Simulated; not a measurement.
# LaBAl2Ru2, a composed functional: a self-consistent calculation at fixed positions

Program: an electronic-structure code (development build), plane waves with its own PAW datasets. The cell is strained, with displaced atoms. It was generated, and needn't be a real material.

## Input

Lengths are in Å, energies in eV and positions fractional. Keys for the starting density, mixing and convergence are left out.

```yaml
crystal:
  lattice:
    - [4.476535, 0.035822, -0.018647]
    - [0.035822, 4.070625, 0.01808]
    - [-0.025072, 0.02431, 5.738745]
  atoms:
    - { symbol: La, position: [0.969698, 0.01408, 0.48421] }
    - { symbol: B, position: [0.985019, 0.99509, 0.970013] }
    - { symbol: Al, position: [0.512234, 0.536396, 0.228747] }
    - { symbol: Al, position: [0.496987, 0.532061, 0.742389] }
    - { symbol: Ru, position: [0.007736, 0.511568, 0.021186] }
    - { symbol: Ru, position: [0.507959, 0.004413, 0.992854] }
kpoints:
  mp_grid: { grid: [4, 5, 3], shift: [0.0, 0.5, 0.5] }
magnetization:
  spin_polarized: false
scf:
  occupations: { method: fermi_dirac }
  lower_state_search: "off"
hamiltonian:
  pseudopotentials: { kind: paw }
  xc: { exchange: r2scan, correlation: pbesol }
basis:
  ecutwfc: 500
```

## Result

- Free energy: -19316.5720 eV per cell, -3219.4287 eV per atom (its zero depends on the PAW datasets)
- Energy extrapolated to zero smearing: -19316.5268 eV per cell
- Valence electrons: 52
- k-points at the start of the run: 31
- Spin: not polarised

Electrons near each atom are the smooth valence density's integral over a sphere (radii in Å: La 1.40, B 1.15, Al 1.40, Ru 1.40). The spheres may overlap, only waves up to 11 Å⁻¹ are summed, and the values aren't ionic charges.

| Atom | Electrons |
|---|---|
| La 1 | 8.18 |
| B 2 | 3.07 |
| Al 3 | 2.53 |
| Al 4 | 2.29 |
| Ru 5 | 15.47 |
| Ru 6 | 15.45 |

Long-wave Fourier components of the smooth valence density, as its integral over the cell times exp(-iG·r), in electrons:

| h k l | d, Å | Re | Im |
|---|---|---|---|
| 0 0 1 | 5.738 | 22.2 | -1.58 |
| 1 0 0 | 4.476 | 5.64 | 1.60 |
| 0 1 0 | 4.070 | 5.57 | 0.65 |
| 1 0 -1 | 3.544 | -3.54 | 1.38 |
| 1 0 1 | 3.515 | -3.38 | -2.96 |
| 0 1 1 | 3.334 | -2.95 | 2.73 |
| 0 1 -1 | 3.306 | -3.09 | -0.77 |
| 1 1 0 | 3.037 | -13.1 | 2.25 |
| 1 -1 0 | 2.986 | -13.2 | 1.37 |
| 0 0 2 | 2.869 | 21.9 | -0.59 |
| 1 1 1 | 2.685 | -19.1 | 2.20 |
| 1 1 -1 | 2.683 | -19.3 | 0.91 |
| 1 -1 -1 | 2.662 | -19.0 | -1.40 |
| 1 -1 1 | 2.636 | -18.7 | -0.10 |

This state isn't known to be the ground state.
